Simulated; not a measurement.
# Bi4Br4S4, PBE: a self-consistent calculation at fixed positions

Program: an electronic-structure code (development build), plane waves with its own PAW datasets. The cell is a slab in vacuum. It was generated, and needn't be a real material.

## Input

Lengths are in Å, energies in eV and positions fractional. Keys for the starting density, mixing and convergence are left out.

```yaml
crystal:
  lattice:
    - [3.934681, 0.0, 0.0]
    - [0.130906, 8.076715, 0.0]
    - [0.0, 0.0, 19.760054]
  atoms:
    - { symbol: Bi, position: [0.182167, 0.134393, 0.489557] }
    - { symbol: Bi, position: [0.72059, 0.909222, 0.354547] }
    - { symbol: Bi, position: [0.240207, 0.633853, 0.119033] }
    - { symbol: Bi, position: [0.758089, 0.379728, 0.229281] }
    - { symbol: Br, position: [0.20684, 0.485158, 0.329786] }
    - { symbol: Br, position: [0.71178, 0.533166, 0.018041] }
    - { symbol: Br, position: [0.219167, 0.006046, 0.277498] }
    - { symbol: Br, position: [0.746499, 0.996643, 0.071602] }
    - { symbol: S, position: [0.243599, 0.874976, 0.432463] }
    - { symbol: S, position: [0.703403, 0.204534, 0.404059] }
    - { symbol: S, position: [0.329816, 0.333522, 0.14371] }
    - { symbol: S, position: [0.7499, 0.675343, 0.188252] }
kpoints:
  mp_grid: { grid: [5, 3, 1], shift: [0.0, 0.5, 0.0] }
magnetization:
  spin_polarized: false
scf:
  occupations: { method: fermi_dirac }
  lower_state_search: "off"
hamiltonian:
  pseudopotentials: { kind: paw }
  xc: pbe
basis:
  ecutwfc: 420
```

## Result

- Free energy: -64327.1526 eV per cell, -5360.5960 eV per atom (its zero depends on the PAW datasets)
- Energy extrapolated to zero smearing: -64327.0678 eV per cell
- Valence electrons: 112
- k-points at the start of the run: 8
- Spin: not polarised

Electrons near each atom are the smooth valence density's integral over a sphere (radii in Å: Bi 1.40, Br 1.40, S 1.32). The spheres may overlap, only waves up to 11 Å⁻¹ are summed, and the values aren't ionic charges.

| Atom | Electrons |
|---|---|
| Bi 1 | 12.85 |
| Bi 2 | 12.94 |
| Bi 3 | 12.92 |
| Bi 4 | 12.84 |
| Br 5 | 6.09 |
| Br 6 | 6.03 |
| Br 7 | 6.22 |
| Br 8 | 5.88 |
| S 9 | 5.58 |
| S 10 | 5.29 |
| S 11 | 5.40 |
| S 12 | 5.58 |

Long-wave Fourier components of the smooth valence density, as its integral over the cell times exp(-iG·r), in electrons:

| h k l | d, Å | Re | Im |
|---|---|---|---|
| 0 0 1 | 19.760 | -6.55 | -69.6 |
| 0 0 2 | 9.880 | -0.83 | -0.85 |
| 0 1 0 | 8.077 | 1.80 | -2.51 |
| 0 1 1 | 7.476 | -27.2 | 18.2 |
| 0 1 -1 | 7.476 | -30.3 | 7.37 |
| 0 0 3 | 6.587 | -7.43 | -17.9 |
| 0 1 2 | 6.253 | 18.1 | 21.8 |
| 0 1 -2 | 6.253 | 11.2 | -25.4 |
| 0 1 3 | 5.104 | 17.3 | -0.45 |
| 0 1 -3 | 5.104 | -4.57 | 20.7 |
| 0 0 4 | 4.940 | -2.81 | 0.26 |
| 0 1 4 | 4.214 | 7.48 | -25.2 |
| 0 1 -4 | 4.214 | -7.04 | -14.1 |
| 0 2 0 | 4.038 | 12.0 | 0.06 |

This state isn't known to be the ground state.
